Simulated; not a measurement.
# Dy2Cs2Cd2As6, PBEsol: a self-consistent calculation at fixed positions

Program: an electronic-structure code (development build), plane waves with its own PAW datasets. The cell is a known structure type with other elements put in, then strained and with its atoms displaced. It was generated, and needn't be a real material.

## Input

Lengths are in Å, energies in eV and positions fractional. Keys for the starting density, mixing and convergence are left out.

```yaml
crystal:
  lattice:
    - [4.120735, -0.031475, -0.025206]
    - [2.119088, -7.818821, -0.074424]
    - [0.065854, -0.086578, -10.775459]
  atoms:
    - { symbol: Dy, position: [0.034243, 0.981852, 0.004586] }
    - { symbol: Dy, position: [0.921415, 0.015107, 0.499743] }
    - { symbol: Cs, position: [0.741712, 0.509909, 0.749444] }
    - { symbol: Cs, position: [0.328398, 0.488365, 0.239147] }
    - { symbol: Cd, position: [0.462542, 0.108853, 0.755387] }
    - { symbol: Cd, position: [0.488232, 0.921784, 0.243533] }
    - { symbol: As, position: [0.35604, 0.233143, 0.941056] }
    - { symbol: As, position: [0.611605, 0.760374, 0.468892] }
    - { symbol: As, position: [0.604928, 0.77212, 0.051352] }
    - { symbol: As, position: [0.375193, 0.223738, 0.530662] }
    - { symbol: As, position: [0.048055, 0.867958, 0.723913] }
    - { symbol: As, position: [0.903413, 0.138048, 0.250381] }
kpoints:
  mp_grid: { grid: [5, 3, 2], shift: [0.5, 0.5, 0.5] }
magnetization:
  spin_polarized: false
scf:
  occupations: { method: fermi_dirac, width: 0.0117 }
  lower_state_search: "off"
hamiltonian:
  pseudopotentials: { kind: paw }
  xc: pbesol
basis:
  ecutwfc: 420
```

## Result

- Free energy: -77405.8063 eV per cell, -6450.4839 eV per atom (its zero depends on the PAW datasets)
- Energy extrapolated to zero smearing: -77405.7849 eV per cell
- Valence electrons: 188
- k-points at the start of the run: 15
- Spin: not polarised

Electrons near each atom are the smooth valence density's integral over a sphere (radii in Å: Dy 1.40, Cs 1.40, Cd 1.40, As 1.40). The spheres may overlap, only waves up to 11 Å⁻¹ are summed, and the values aren't ionic charges.

| Atom | Electrons |
|---|---|
| Dy 1 | 18.04 |
| Dy 2 | 18.19 |
| Cs 3 | 6.70 |
| Cs 4 | 6.71 |
| Cd 5 | 19.06 |
| Cd 6 | 18.97 |
| As 7 | 14.18 |
| As 8 | 13.87 |
| As 9 | 14.20 |
| As 10 | 14.11 |
| As 11 | 13.94 |
| As 12 | 14.02 |

Long-wave Fourier components of the smooth valence density, as its integral over the cell times exp(-iG·r), in electrons:

| h k l | d, Å | Re | Im |
|---|---|---|---|
| 0 0 1 | 10.774 | -1.63 | -0.15 |
| 0 1 0 | 7.802 | 77.8 | -2.98 |
| 0 1 1 | 6.367 | 12.3 | -0.02 |
| 0 1 -1 | 6.272 | -14.0 | 4.07 |
| 0 0 2 | 5.387 | 5.86 | -5.18 |
| 0 1 2 | 4.466 | 14.5 | 0.88 |
| 0 1 -2 | 4.400 | -7.09 | 8.25 |
| 1 1 0 | 3.998 | -11.4 | 1.64 |
| 1 0 0 | 3.969 | -18.5 | 0.11 |
| 0 2 0 | 3.901 | 1.47 | -3.07 |
| 1 1 1 | 3.768 | -24.2 | -13.9 |
| 1 0 1 | 3.733 | 12.2 | -7.42 |
| 1 1 -1 | 3.729 | 21.3 | -2.73 |
| 1 0 -1 | 3.715 | -12.9 | -14.5 |

This state isn't known to be the ground state.
